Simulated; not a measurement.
# VYb, HSE06: a self-consistent calculation at fixed positions

Program: an electronic-structure code (development build), plane waves with its own PAW datasets. The cell is a known structure type with other elements put in, at an estimated volume. It was generated, and needn't be a real material.

## Input

Lengths are in Å, energies in eV and positions fractional. Keys for the starting density, mixing and convergence are left out.

```yaml
crystal:
  lattice:
    - [3.47134224, 0.0, 0.0]
    - [0.0, 3.47134224, 0.0]
    - [0.0, 0.0, 3.47134224]
  atoms:
    - { symbol: V, position: [0.0, 0.0, 0.0], spin: 2.0 }
    - { symbol: Yb, position: [0.5, 0.5, 0.5], spin: -1.0 }
kpoints:
  mp_grid: { grid: [5, 5, 5], shift: [0, 0, 0] }
magnetization:
  spin_polarized: true
scf:
  occupations: { method: gaussian, width: 0.1655 }
hamiltonian:
  pseudopotentials: { kind: paw }
  xc: hse06
basis:
  ecutwfc: 420
```

## Result

- Free energy: -16704.1732 eV per cell, -8352.0866 eV per atom (its zero depends on the PAW datasets)
- Energy extrapolated to zero smearing: -16704.1683 eV per cell
- Valence electrons: 37
- k-points at the start of the run: 10
- Spin: collinear
- Total spin moment of the cell: about 2.9 μB

Electrons near each atom are the smooth valence density's integral over a sphere (radii in Å: V 1.40, Yb 1.40). The spheres may overlap, only waves up to 11 Å⁻¹ are summed, and the values aren't ionic charges. The spin moments are the program's own, from other spheres that don't overlap.

| Atom | Electrons | Spin moment, μB |
|---|---|---|
| V 1 | 12.02 | 2.86 |
| Yb 2 | 22.00 | -0.73 |

Long-wave Fourier components of the smooth valence density, as its integral over the cell times exp(-iG·r), in electrons:

| h k l | d, Å | Re | Im |
|---|---|---|---|
| 0 0 1 | 3.471 | -8.41 | 0.00 |
| 0 1 0 | 3.471 | -8.41 | 0.00 |
| 1 0 0 | 3.471 | -8.41 | 0.00 |
| 0 1 1 | 2.455 | 21.2 | 0.00 |
| 0 1 -1 | 2.455 | 21.2 | 0.00 |
| 1 0 1 | 2.455 | 21.2 | 0.00 |
| 1 0 -1 | 2.455 | 21.2 | 0.00 |
| 1 1 0 | 2.455 | 21.2 | 0.00 |
| 1 -1 0 | 2.455 | 21.2 | 0.00 |
| 1 1 1 | 2.004 | -6.03 | 0.00 |
| 1 1 -1 | 2.004 | -6.03 | 0.00 |
| 1 -1 1 | 2.004 | -6.03 | 0.00 |
| 1 -1 -1 | 2.004 | -6.03 | 0.00 |
| 0 0 2 | 1.736 | 14.7 | 0.00 |

This state isn't known to be the ground state.
